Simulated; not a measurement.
# Ba2In4Ir2, revPBE: a self-consistent calculation at fixed positions

Program: an electronic-structure code (development build), plane waves with its own PAW datasets. The cell is strained, with displaced atoms. It was generated, and needn't be a real material.

## Input

Lengths are in Å, energies in eV and positions fractional. Keys for the starting density, mixing and convergence are left out.

```yaml
crystal:
  lattice:
    - [4.599634, 0.015158, 0.014045]
    - [2.280134, -5.946622, 0.040362]
    - [-0.025537, 0.04668, -8.317659]
  atoms:
    - { symbol: Ba, position: [0.955277, 0.953622, 0.80602] }
    - { symbol: Ba, position: [0.01084, 0.171209, 0.231942] }
    - { symbol: In, position: [0.306793, 0.363079, 0.992352] }
    - { symbol: In, position: [0.712984, 0.646937, 0.439337] }
    - { symbol: In, position: [0.68311, 0.661246, 0.091762] }
    - { symbol: In, position: [0.268012, 0.333548, 0.5021] }
    - { symbol: Ir, position: [0.75549, 0.454509, 0.730194], spin: 1, spin_axis: [-0.00039, -0.48507, -0.87448] }
    - { symbol: Ir, position: [0.263697, 0.517423, 0.277122], spin: 1, spin_axis: [-0.2764, -0.51211, 0.81324] }
kpoints:
  mp_grid: { grid: [4, 3, 2], shift: [0.5, 0.0, 0.5] }
magnetization:
  noncollinear: true
  spin_orbit: false
scf:
  occupations: { method: fermi_dirac }
hamiltonian:
  pseudopotentials: { kind: paw }
  xc: revpbe
basis:
  ecutwfc: 420
```

## Result

- Free energy: -58215.4177 eV per cell, -7276.9272 eV per atom (its zero depends on the PAW datasets)
- Energy extrapolated to zero smearing: -58215.3240 eV per cell
- Valence electrons: 106
- k-points at the start of the run: 12
- Spin: spinor wavefunctions, with every site's spin moment under 0.01 μB

Electrons near each atom are the smooth valence density's integral over a sphere (radii in Å: Ba 1.40, In 1.40, Ir 1.40). The spheres may overlap, only waves up to 11 Å⁻¹ are summed, and the values aren't ionic charges.

| Atom | Electrons |
|---|---|
| Ba 1 | 7.38 |
| Ba 2 | 7.57 |
| In 3 | 11.60 |
| In 4 | 11.62 |
| In 5 | 11.52 |
| In 6 | 11.94 |
| Ir 7 | 15.72 |
| Ir 8 | 16.37 |

Long-wave Fourier components of the smooth valence density, as its integral over the cell times exp(-iG·r), in electrons:

| h k l | d, Å | Re | Im |
|---|---|---|---|
| 0 0 1 | 8.317 | -1.86 | -10.6 |
| 0 1 0 | 5.954 | -43.9 | -6.72 |
| 0 1 -1 | 4.867 | -0.34 | -6.89 |
| 0 1 1 | 4.816 | 12.5 | 8.92 |
| 1 0 0 | 4.300 | -0.40 | 0.76 |
| 1 1 0 | 4.281 | -11.3 | -3.20 |
| 0 0 2 | 4.159 | -4.31 | 1.93 |
| 1 0 -1 | 3.822 | 16.3 | -3.36 |
| 1 1 -1 | 3.822 | -4.63 | -4.57 |
| 1 0 1 | 3.817 | -18.4 | 3.90 |
| 1 1 1 | 3.791 | 14.2 | 9.67 |
| 0 1 -2 | 3.427 | 1.45 | -2.32 |
| 0 1 2 | 3.391 | 0.47 | 0.05 |
| 1 -1 0 | 3.015 | 30.3 | 4.96 |

This state isn't known to be the ground state.
